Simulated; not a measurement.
# SrSb2Au6, PBE: a self-consistent calculation at fixed positions

Program: an electronic-structure code (development build), plane waves with its own PAW datasets. The cell is a known structure type with other elements put in, at an estimated volume. It was generated, and needn't be a real material.

## Input

Lengths are in Å, energies in eV and positions fractional. Keys for the starting density, mixing and convergence are left out.

```yaml
crystal:
  lattice:
    - [2.977911, 5.15789, 0.0]
    - [-2.977911, 5.15789, 0.0]
    - [0.0, 0.0, 6.061441]
  atoms:
    - { symbol: Sr, position: [0.0, 0.0, 0.0] }
    - { symbol: Sb, position: [0.33333, 0.33334, 0.5] }
    - { symbol: Sb, position: [0.66667, 0.66666, 0.5] }
    - { symbol: Au, position: [0.3798, 0.6202, 0.3035] }
    - { symbol: Au, position: [0.0, 0.3798, 0.3035] }
    - { symbol: Au, position: [0.6202, 0.0, 0.3035] }
    - { symbol: Au, position: [0.0, 0.6202, 0.6965] }
    - { symbol: Au, position: [0.6202, 0.3798, 0.6965] }
    - { symbol: Au, position: [0.3798, 0.0, 0.6965] }
kpoints:
  mp_grid: { grid: [4, 4, 3], shift: [0.0, 0.0, 0.0] }
magnetization:
  spin_polarized: false
scf:
  occupations: { method: fermi_dirac }
  lower_state_search: "off"
hamiltonian:
  pseudopotentials: { kind: paw }
  xc: pbe
basis:
  ecutwfc: 420
```

## Result

- Free energy: -95384.8419 eV per cell, -10598.3158 eV per atom (its zero depends on the PAW datasets)
- Energy extrapolated to zero smearing: -95384.7907 eV per cell
- Valence electrons: 154
- k-points at the start of the run: 9
- Spin: not polarised

Electrons near each atom are the smooth valence density's integral over a sphere (radii in Å: Sr 1.40, Sb 1.40, Au 1.40). The spheres may overlap, only waves up to 11 Å⁻¹ are summed, and the values aren't ionic charges.

| Atom | Electrons |
|---|---|
| Sr 1 | 8.23 |
| Sb 2 | 15.51 |
| Sb 3 | 15.51 |
| Au 4 | 18.53 |
| Au 5 | 18.53 |
| Au 6 | 18.53 |
| Au 7 | 18.53 |
| Au 8 | 18.53 |
| Au 9 | 18.53 |

Long-wave Fourier components of the smooth valence density, as its integral over the cell times exp(-iG·r), in electrons:

| h k l | d, Å | Re | Im |
|---|---|---|---|
| 0 0 1 | 6.061 | -50.7 | 0.00 |
| 1 1 0 | 5.158 | -19.3 | 0.00 |
| 0 1 0 | 5.158 | -19.3 | 0.00 |
| 1 0 0 | 5.158 | -19.3 | 0.00 |
| 0 1 1 | 3.928 | 20.9 | 0.00 |
| 0 1 -1 | 3.928 | 20.9 | 0.00 |
| 1 0 1 | 3.928 | 20.9 | 0.00 |
| 1 0 -1 | 3.928 | 20.9 | 0.00 |
| 1 1 1 | 3.928 | 20.9 | 0.00 |
| 1 1 -1 | 3.928 | 20.9 | 0.00 |
| 0 0 2 | 3.031 | -32.6 | 0.00 |
| 1 2 0 | 2.978 | -10.2 | 0.00 |
| 2 1 0 | 2.978 | -10.2 | 0.00 |
| 1 -1 0 | 2.978 | -10.2 | 0.00 |

This state isn't known to be the ground state.
